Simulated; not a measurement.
# EuNi6S8, PBE: a self-consistent calculation at fixed positions

Program: an electronic-structure code (development build), plane waves with its own PAW datasets. The cell is disordered. It was generated, and needn't be a real material.

## Input

Lengths are in Å, energies in eV and positions fractional. Keys for the starting density, mixing and convergence are left out.

```yaml
crystal:
  lattice:
    - [6.263985, 0.263295, -0.681036]
    - [0.483107, 6.137881, 0.506894]
    - [-0.404481, -1.133968, 6.73484]
  atoms:
    - { symbol: Eu, position: [0.049378, 0.376587, 0.766791] }
    - { symbol: Ni, position: [0.568891, 0.863903, 0.676474] }
    - { symbol: Ni, position: [0.578769, 0.85234, 0.25998] }
    - { symbol: Ni, position: [0.931937, 0.85092, 0.934062] }
    - { symbol: Ni, position: [0.362586, 0.172418, 0.451159] }
    - { symbol: Ni, position: [0.382555, 0.426534, 0.164794] }
    - { symbol: Ni, position: [0.005639, 0.810353, 0.320108] }
    - { symbol: S, position: [0.790636, 0.526986, 0.099182] }
    - { symbol: S, position: [0.388691, 0.708132, 0.92711] }
    - { symbol: S, position: [0.529322, 0.372799, 0.769641] }
    - { symbol: S, position: [0.253457, 0.056021, 0.068043] }
    - { symbol: S, position: [0.160187, 0.900523, 0.675006] }
    - { symbol: S, position: [0.687457, 0.509716, 0.441541] }
    - { symbol: S, position: [0.647179, 0.135197, 0.03539] }
    - { symbol: S, position: [0.322101, 0.583803, 0.50654] }
kpoints:
  mp_grid: { grid: [3, 3, 3], shift: [0.5, 0.5, 0.5] }
magnetization:
  spin_polarized: false
scf:
  occupations: { method: fermi_dirac }
  lower_state_search: "off"
hamiltonian:
  pseudopotentials: { kind: paw }
  xc: pbe
basis:
  ecutwfc: 420
```

## Result

- Free energy: -51009.6875 eV per cell, -3400.6458 eV per atom (its zero depends on the PAW datasets)
- Energy extrapolated to zero smearing: -51009.0526 eV per cell
- Valence electrons: 173
- k-points at the start of the run: 14
- Spin: not polarised

Electrons near each atom are the smooth valence density's integral over a sphere (radii in Å: Eu 1.40, Ni 1.38, S 1.32). The spheres may overlap, only waves up to 11 Å⁻¹ are summed, and the values aren't ionic charges.

| Atom | Electrons |
|---|---|
| Eu 1 | 14.71 |
| Ni 2 | 17.28 |
| Ni 3 | 17.41 |
| Ni 4 | 17.36 |
| Ni 5 | 17.30 |
| Ni 6 | 17.44 |
| Ni 7 | 17.22 |
| S 8 | 5.20 |
| S 9 | 5.39 |
| S 10 | 5.32 |
| S 11 | 5.30 |
| S 12 | 5.35 |
| S 13 | 5.23 |
| S 14 | 5.22 |
| S 15 | 5.41 |

Long-wave Fourier components of the smooth valence density, as its integral over the cell times exp(-iG·r), in electrons:

| h k l | d, Å | Re | Im |
|---|---|---|---|
| 0 0 1 | 6.723 | 0.47 | -11.3 |
| 1 0 0 | 6.183 | -19.2 | -9.48 |
| 0 1 0 | 6.125 | 12.9 | 24.9 |
| 1 0 -1 | 4.975 | 20.1 | -4.30 |
| 0 1 -1 | 4.697 | -13.8 | 3.73 |
| 1 1 0 | 4.579 | -27.3 | 22.5 |
| 0 1 1 | 4.375 | -0.31 | 4.54 |
| 1 0 1 | 4.220 | 11.6 | 24.5 |
| 1 -1 0 | 4.155 | 25.6 | -1.76 |
| 1 1 -1 | 4.135 | -1.73 | 17.7 |
| 1 -1 -1 | 3.636 | 26.8 | 25.0 |
| 1 1 1 | 3.510 | 37.9 | 6.32 |
| 1 -1 1 | 3.440 | -8.95 | -12.0 |
| 0 0 2 | 3.361 | -19.6 | 5.83 |

This state isn't known to be the ground state.
